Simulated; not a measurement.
# Y2C2As2, PBE0: a self-consistent calculation at fixed positions

Program: an electronic-structure code (development build), plane waves with its own PAW datasets. The cell is a known structure type with other elements put in, at an estimated volume. It was generated, and needn't be a real material.

## Input

Lengths are in Å, energies in eV and positions fractional. Keys for the starting density, mixing and convergence are left out.

```yaml
crystal:
  lattice:
    - [0.0, 3.492558, 0.0]
    - [3.240508, -1.746279, 0.0]
    - [0.489003, 0.0, -9.393517]
  atoms:
    - { symbol: "Y", position: [0.147, 0.294, 0.864] }
    - { symbol: "Y", position: [0.853, 0.706, 0.136] }
    - { symbol: C, position: [0.42366, 0.84732, 0.9694] }
    - { symbol: C, position: [0.57634, 0.15268, 0.0306] }
    - { symbol: As, position: [0.1707, 0.3414, 0.3324] }
    - { symbol: As, position: [0.8293, 0.6586, 0.6676] }
kpoints:
  mp_grid: { grid: [4, 4, 1], shift: [0, 0, 0] }
magnetization:
  spin_polarized: false
scf:
  occupations: { method: fermi_dirac }
hamiltonian:
  pseudopotentials: { kind: paw }
  xc: pbe0
basis:
  ecutwfc: 420
```

## Result

The hybrid ran on the mesh above. Its free energy and density were then corrected to a 6×6×2 mesh, by adding the change that a PBE run showed between the two meshes.

- Free energy: -17915.5609 eV per cell, -2985.9268 eV per atom (its zero depends on the PAW datasets)
- Valence electrons: 60
- k-points at the start of the run: 7
- Spin: not polarised

Electrons near each atom are the smooth valence density's integral over a sphere (radii in Å: Y 1.40, C 1.06, As 1.40). The spheres may overlap, only waves up to 11 Å⁻¹ are summed, and the values aren't ionic charges.

| Atom | Electrons |
|---|---|
| Y 1 | 9.41 |
| Y 2 | 9.41 |
| C 3 | 4.85 |
| C 4 | 4.85 |
| As 5 | 13.84 |
| As 6 | 13.84 |

Long-wave Fourier components of the smooth valence density, as its integral over the cell times exp(-iG·r), in electrons:

| h k l | d, Å | Re | Im |
|---|---|---|---|
| 0 0 1 | 9.393 | 6.41 | 0.00 |
| 0 0 2 | 4.697 | -8.81 | 0.00 |
| 0 1 0 | 3.236 | -11.7 | 0.00 |
| 0 0 3 | 3.131 | 15.4 | 0.00 |
| 0 1 1 | 3.110 | -1.68 | 0.00 |
| 1 0 0 | 3.074 | 11.9 | 0.00 |
| 1 -1 0 | 3.074 | 11.9 | 0.00 |
| 0 1 -1 | 3.012 | 13.8 | 0.00 |
| 1 0 1 | 2.943 | -13.2 | 0.00 |
| 1 -1 -1 | 2.943 | -13.2 | 0.00 |
| 1 0 -1 | 2.900 | 3.72 | 0.00 |
| 1 -1 1 | 2.900 | 3.72 | 0.00 |
| 0 1 2 | 2.732 | 28.8 | 0.00 |
| 0 1 -2 | 2.602 | -12.6 | 0.00 |

This state isn't known to be the ground state.
